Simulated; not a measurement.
# O4I2Bi2Ba2, r2SCAN: a self-consistent calculation at fixed positions

Program: an electronic-structure code (development build), plane waves with its own PAW datasets. The cell is strained, with displaced atoms. It was generated, and needn't be a real material.

## Input

Lengths are in Å, energies in eV and positions fractional. Keys for the starting density, mixing and convergence are left out.

```yaml
crystal:
  lattice:
    - [6.210565, 0.004611, 0.074726]
    - [3.099938, -7.128346, -0.055585]
    - [-0.071909, -0.077172, -5.949336]
  atoms:
    - { symbol: O, position: [0.219583, 0.993313, 0.017687] }
    - { symbol: O, position: [0.735901, 0.008543, 0.522612] }
    - { symbol: O, position: [0.729661, 0.999831, 0.973258] }
    - { symbol: O, position: [0.219947, 0.027494, 0.497853] }
    - { symbol: I, position: [0.753321, 0.512287, 0.730823] }
    - { symbol: I, position: [0.212462, 0.536982, 0.242768] }
    - { symbol: Bi, position: [0.075746, 0.86537, 0.758889] }
    - { symbol: Bi, position: [0.941068, 0.144335, 0.220735] }
    - { symbol: Ba, position: [0.350265, 0.225334, 0.723085] }
    - { symbol: Ba, position: [0.6177, 0.799424, 0.254701] }
kpoints:
  mp_grid: { grid: [3, 3, 3], shift: [0.0, 0.5, 0.5] }
magnetization:
  spin_polarized: false
scf:
  occupations: { method: gaussian, width: 0.0183 }
  lower_state_search: "off"
hamiltonian:
  pseudopotentials: { kind: paw }
  xc: r2scan
basis:
  ecutwfc: 500
```

## Result

- Free energy: -54089.4761 eV per cell, -5408.9476 eV per atom (its zero depends on the PAW datasets)
- Energy extrapolated to zero smearing: -54089.4761 eV per cell
- Valence electrons: 108
- k-points at the start of the run: 14
- Spin: not polarised

Electrons near each atom are the smooth valence density's integral over a sphere (radii in Å: O 0.95, I 1.40, Bi 1.40, Ba 1.40). The spheres may overlap, only waves up to 11 Å⁻¹ are summed, and the values aren't ionic charges.

| Atom | Electrons |
|---|---|
| O 1 | 5.70 |
| O 2 | 5.56 |
| O 3 | 5.57 |
| O 4 | 5.64 |
| I 5 | 15.15 |
| I 6 | 15.15 |
| Bi 7 | 12.59 |
| Bi 8 | 12.65 |
| Ba 9 | 7.39 |
| Ba 10 | 7.38 |

Long-wave Fourier components of the smooth valence density, as the integral over the cell of the density times exp(-iG·r), in electrons:

| h k l | d, Å | Re | Im |
|---|---|---|---|
| 0 1 0 | 7.129 | 13.2 | 2.88 |
| 0 0 1 | 5.947 | 0.24 | 1.07 |
| 1 0 0 | 5.695 | 17.0 | -1.38 |
| 1 1 0 | 5.691 | 8.08 | -1.77 |
| 0 1 1 | 4.626 | -0.44 | 1.67 |
| 0 1 -1 | 4.509 | 5.26 | 0.73 |
| 1 0 -1 | 4.181 | 13.8 | 1.41 |
| 1 1 -1 | 4.136 | -5.23 | 1.83 |
| 1 1 1 | 4.088 | 12.9 | 0.50 |
| 1 0 1 | 4.048 | -8.24 | -3.46 |
| 1 -1 0 | 3.776 | 6.83 | 0.01 |
| 1 2 0 | 3.772 | 6.36 | -0.25 |
| 0 2 0 | 3.564 | 30.1 | -7.32 |
| 1 -1 -1 | 3.240 | -42.0 | -3.13 |

This state isn't known to be the ground state.
